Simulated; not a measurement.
# Se2Na, r2SCAN: a self-consistent calculation at fixed positions

Program: an electronic-structure code (development build), plane waves with its own PAW datasets. The cell is a crystal's, with a point defect. It was generated, and needn't be a real material.

## Input

Lengths are in Å, energies in eV and positions fractional. Keys for the starting density, mixing and convergence are left out.

```yaml
crystal:
  lattice:
    - [4.156504, -0.002067, 0.001842]
    - [-2.080042, 3.603385, -0.003814]
    - [-2.075749, 1.196192, 6.98486]
  atoms:
    - { symbol: Se, position: [0.31299, 0.810552, 0.785899] }
    - { symbol: Se, position: [0.702244, 0.257264, 0.225751] }
    - { symbol: Na, position: [0.487043, 0.407178, 0.525569] }
kpoints:
  mp_grid: { grid: [5, 5, 3], shift: [0.0, 0.5, 0.5] }
magnetization:
  spin_polarized: false
scf:
  occupations: { method: gaussian, width: 0.1618 }
  lower_state_search: "off"
hamiltonian:
  pseudopotentials: { kind: paw }
  xc: r2scan
basis:
  ecutwfc: 500
```

## Result

- Free energy: -12443.1386 eV per cell, -4147.7129 eV per atom (its zero depends on the PAW datasets)
- Energy extrapolated to zero smearing: -12443.0832 eV per cell
- Valence electrons: 41
- k-points at the start of the run: 38
- Spin: not polarised

Electrons near each atom are the smooth valence density's integral over a sphere (radii in Å: Se 1.40, Na 1.40). The spheres may overlap, only waves up to 11 Å⁻¹ are summed, and the values aren't ionic charges.

| Atom | Electrons |
|---|---|
| Se 1 | 14.62 |
| Se 2 | 14.56 |
| Na 3 | 8.28 |

Long-wave Fourier components of the smooth valence density, as its integral over the cell times exp(-iG·r), in electrons:

| h k l | d, Å | Re | Im |
|---|---|---|---|
| 0 0 1 | 6.987 | -2.55 | 1.13 |
| 0 1 0 | 3.551 | -1.95 | -4.77 |
| 1 -1 -1 | 3.549 | -6.82 | 2.38 |
| 1 0 0 | 3.547 | -15.1 | -0.21 |
| 0 0 2 | 3.493 | -15.3 | -0.61 |
| 1 -1 0 | 3.408 | -16.5 | -7.14 |
| 0 1 1 | 3.405 | -14.8 | 8.28 |
| 1 0 -1 | 3.404 | -16.2 | 1.94 |
| 0 1 -1 | 2.971 | 25.9 | 0.71 |
| 1 0 1 | 2.966 | 25.0 | -2.10 |
| 1 -1 -2 | 2.966 | 26.9 | 3.78 |
| 1 -1 1 | 2.734 | -12.2 | 3.02 |
| 1 0 -2 | 2.731 | -6.41 | -2.51 |
| 0 1 2 | 2.730 | -16.2 | 1.25 |

This state isn't known to be the ground state.
